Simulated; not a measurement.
# B4COCl6, PBEsol: a self-consistent calculation at fixed positions

Program: an electronic-structure code (development build), plane waves with its own PAW datasets. The cell is a slab in vacuum. It was generated, and needn't be a real material.

## Input

Lengths are in Å, energies in eV and positions fractional. Keys for the starting density, mixing and convergence are left out.

```yaml
crystal:
  lattice:
    - [6.877295, 0.0, 0.0]
    - [-2.150265, -6.976606, 0.0]
    - [0.0, 0.0, 22.40557804]
  atoms:
    - { symbol: B, position: [0.267089, 0.266252, 0.3890702] }
    - { symbol: B, position: [0.271854, 0.021989, 0.39158745] }
    - { symbol: B, position: [0.016139, 0.272169, 0.3925785] }
    - { symbol: B, position: [0.948736, 0.940979, 0.59682281] }
    - { symbol: C, position: [0.385623, 0.371009, 0.44240231] }
    - { symbol: O, position: [0.45945, 0.457716, 0.48165927] }
    - { symbol: Cl, position: [0.725038, 0.395921, 0.61092981] }
    - { symbol: Cl, position: [0.404972, 0.714158, 0.60976477] }
    - { symbol: Cl, position: [0.862957, 0.853178, 0.52371386] }
    - { symbol: Cl, position: [0.390162, 0.933714, 0.45306159] }
    - { symbol: Cl, position: [0.938612, 0.389782, 0.45292411] }
    - { symbol: Cl, position: [0.155586, 0.152477, 0.60093227] }
kpoints:
  mp_grid: { grid: [3, 3, 1], shift: [0.5, 0.5, 0.0] }
magnetization:
  spin_polarized: false
scf:
  occupations: { method: fermi_dirac }
hamiltonian:
  pseudopotentials: { kind: paw }
  xc: pbesol
basis:
  ecutwfc: 420
```

## Result

- Free energy: -7774.8906 eV per cell, -647.9076 eV per atom (its zero depends on the PAW datasets)
- Energy extrapolated to zero smearing: -7774.6738 eV per cell
- Valence electrons: 64
- k-points at the start of the run: 5
- Spin: not polarised

Electrons near each atom are the smooth valence density's integral over a sphere (radii in Å: B 1.15, C 1.06, O 0.95, Cl 1.28). The spheres may overlap, only waves up to 11 Å⁻¹ are summed, and the values aren't ionic charges.

| Atom | Electrons |
|---|---|
| B 1 | 3.21 |
| B 2 | 2.56 |
| B 3 | 2.69 |
| B 4 | 2.72 |
| C 5 | 5.14 |
| O 6 | 6.01 |
| Cl 7 | 5.96 |
| Cl 8 | 5.96 |
| Cl 9 | 6.23 |
| Cl 10 | 6.21 |
| Cl 11 | 6.25 |
| Cl 12 | 6.21 |

Long-wave Fourier components of the smooth valence density, as its integral over the cell times exp(-iG·r), in electrons:

| h k l | d, Å | Re | Im |
|---|---|---|---|
| 0 0 1 | 22.406 | -55.1 | 4.15 |
| 0 0 2 | 11.203 | 32.9 | -4.78 |
| 0 0 3 | 7.468 | -8.03 | 0.59 |
| 0 1 0 | 6.977 | -2.21 | -7.86 |
| 0 1 1 | 6.661 | -2.56 | 5.88 |
| 0 1 -1 | 6.661 | 6.68 | 6.20 |
| 1 0 0 | 6.572 | -1.99 | -7.57 |
| 1 0 1 | 6.306 | -2.72 | 5.96 |
| 1 0 -1 | 6.306 | 6.48 | 5.83 |
| 0 1 2 | 5.922 | 5.73 | -2.27 |
| 0 1 -2 | 5.922 | -9.24 | -0.81 |
| 1 -1 0 | 5.694 | 8.72 | -0.43 |
| 1 0 2 | 5.669 | 5.70 | -2.80 |
| 1 0 -2 | 5.669 | -9.01 | -0.70 |

This state isn't known to be the ground state.
